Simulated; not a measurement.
# Y3Ag3Mg3, r2SCAN: a self-consistent calculation at fixed positions

Program: an electronic-structure code (development build), plane waves with its own PAW datasets. The cell is strained, with displaced atoms. It was generated, and needn't be a real material.

## Input

Lengths are in Å, energies in eV and positions fractional. Keys for the starting density, mixing and convergence are left out.

```yaml
crystal:
  lattice:
    - [3.792335, 6.634372, 0.00531]
    - [-3.814183, 6.646986, -0.000521]
    - [0.00315, 0.001494, 4.124304]
  atoms:
    - { symbol: "Y", position: [0.596492, 0.41059, 0.526318] }
    - { symbol: "Y", position: [0.422709, 0.995293, 0.509133] }
    - { symbol: "Y", position: [0.010893, 0.588447, 0.503339] }
    - { symbol: Ag, position: [0.321426, 0.346455, 0.029177] }
    - { symbol: Ag, position: [0.664734, 0.656413, 0.000173] }
    - { symbol: Ag, position: [0.986848, 0.005571, 0.524436] }
    - { symbol: Mg, position: [0.258191, 0.764573, 0.027526] }
    - { symbol: Mg, position: [0.768314, 0.959335, 0.025002] }
    - { symbol: Mg, position: [0.009385, 0.261962, 0.974971] }
kpoints:
  mp_grid: { grid: [3, 3, 5], shift: [0.0, 0.5, 0.5] }
magnetization:
  spin_polarized: false
scf:
  occupations: { method: fermi_dirac }
  lower_state_search: "off"
hamiltonian:
  pseudopotentials: { kind: paw }
  xc: r2scan
basis:
  ecutwfc: 500
```

## Result

- Free energy: -40172.6111 eV per cell, -4463.6235 eV per atom (its zero depends on the PAW datasets)
- Energy extrapolated to zero smearing: -40172.4906 eV per cell
- Valence electrons: 120
- k-points at the start of the run: 23
- Spin: not polarised

Electrons near each atom are the smooth valence density's integral over a sphere (radii in Å: Y 1.40, Ag 1.40, Mg 1.40). The spheres may overlap, only waves up to 11 Å⁻¹ are summed, and the values aren't ionic charges.

| Atom | Electrons |
|---|---|
| Y 1 | 8.75 |
| Y 2 | 8.75 |
| Y 3 | 8.79 |
| Ag 4 | 18.20 |
| Ag 5 | 18.25 |
| Ag 6 | 18.19 |
| Mg 7 | 8.99 |
| Mg 8 | 9.00 |
| Mg 9 | 9.00 |

Long-wave Fourier components of the smooth valence density, as its integral over the cell times exp(-iG·r), in electrons:

| h k l | d, Å | Re | Im |
|---|---|---|---|
| 1 1 0 | 6.641 | 1.54 | -0.61 |
| 0 1 0 | 6.610 | 0.43 | 2.10 |
| 1 0 0 | 6.591 | 4.13 | 0.44 |
| 0 0 1 | 4.124 | 18.0 | -0.14 |
| 1 2 0 | 3.832 | 26.0 | 4.70 |
| 2 1 0 | 3.821 | 26.1 | 2.33 |
| 1 -1 0 | 3.803 | 29.3 | 6.12 |
| 1 1 1 | 3.505 | -12.6 | 0.02 |
| 1 1 -1 | 3.502 | -21.5 | -5.40 |
| 0 1 -1 | 3.501 | -19.1 | 0.87 |
| 1 0 1 | 3.499 | -17.6 | 1.21 |
| 0 1 1 | 3.498 | -16.6 | 4.14 |
| 1 0 -1 | 3.494 | -11.8 | -5.53 |
| 2 2 0 | 3.320 | 1.38 | -3.02 |

This state isn't known to be the ground state.
